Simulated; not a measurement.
# Tl2HgGeSe4, PBE: a self-consistent calculation at fixed positions

Program: an electronic-structure code (development build), plane waves with its own PAW datasets. The cell is a known structure type with other elements put in, then strained and with its atoms displaced. It was generated, and needn't be a real material.

## Input

Lengths are in Å, energies in eV and positions fractional. Keys for the starting density, mixing and convergence are left out.

```yaml
crystal:
  lattice:
    - [-4.05856, 4.053606, 3.438162]
    - [4.037355, -4.009757, 3.361247]
    - [4.052156, 4.003353, -3.386318]
  atoms:
    - { symbol: Tl, position: [0.511784, 0.986472, 0.469783] }
    - { symbol: Tl, position: [0.011241, 0.498293, 0.489276] }
    - { symbol: Hg, position: [0.472048, 0.463094, 0.955851] }
    - { symbol: Ge, position: [0.013268, 0.002023, 0.982569] }
    - { symbol: Se, position: [0.420774, 0.376872, 0.325134] }
    - { symbol: Se, position: [0.610284, 0.965285, 0.005235] }
    - { symbol: Se, position: [0.005024, 0.021891, 0.609938] }
    - { symbol: Se, position: [0.976753, 0.635037, 0.018235] }
kpoints:
  mp_grid: { grid: [4, 4, 3], shift: [0.0, 0.0, 0.5] }
magnetization:
  spin_polarized: false
scf:
  occupations: { method: fermi_dirac, width: 0.0986 }
  lower_state_search: "off"
hamiltonian:
  pseudopotentials: { kind: paw }
  xc: pbe
basis:
  ecutwfc: 420
```

## Result

- Free energy: -62875.1362 eV per cell, -7859.3920 eV per atom (its zero depends on the PAW datasets)
- Energy extrapolated to zero smearing: -62875.1321 eV per cell
- Valence electrons: 124
- k-points at the start of the run: 26
- Spin: not polarised

Electrons near each atom are the smooth valence density's integral over a sphere (radii in Å: Tl 1.40, Hg 1.40, Ge 1.40, Se 1.40). The spheres may overlap, only waves up to 11 Å⁻¹ are summed, and the values aren't ionic charges.

| Atom | Electrons |
|---|---|
| Tl 1 | 11.18 |
| Tl 2 | 11.12 |
| Hg 3 | 18.47 |
| Ge 4 | 12.86 |
| Se 5 | 14.94 |
| Se 6 | 14.84 |
| Se 7 | 14.91 |
| Se 8 | 14.94 |

Long-wave Fourier components of the smooth valence density, as its integral over the cell times exp(-iG·r), in electrons:

| h k l | d, Å | Re | Im |
|---|---|---|---|
| 1 -1 0 | 5.713 | 19.8 | -2.34 |
| 0 0 1 | 5.704 | 18.7 | -2.32 |
| 1 0 0 | 5.229 | 0.05 | -0.08 |
| 1 0 -1 | 5.221 | -2.32 | -6.07 |
| 0 1 0 | 5.189 | 3.78 | -1.42 |
| 0 1 -1 | 5.163 | -0.41 | 0.83 |
| 1 -1 -1 | 4.045 | 17.2 | -9.47 |
| 1 -1 1 | 4.028 | 8.70 | 2.03 |
| 1 1 -1 | 3.399 | -3.18 | 1.02 |
| 2 -1 -1 | 3.208 | -7.37 | -37.8 |
| 2 -1 0 | 3.206 | -8.27 | -27.0 |
| 1 0 1 | 3.196 | -7.88 | 22.2 |
| 0 1 1 | 3.191 | -7.72 | 23.6 |
| 1 0 -2 | 3.190 | 3.12 | 36.6 |

This state isn't known to be the ground state.
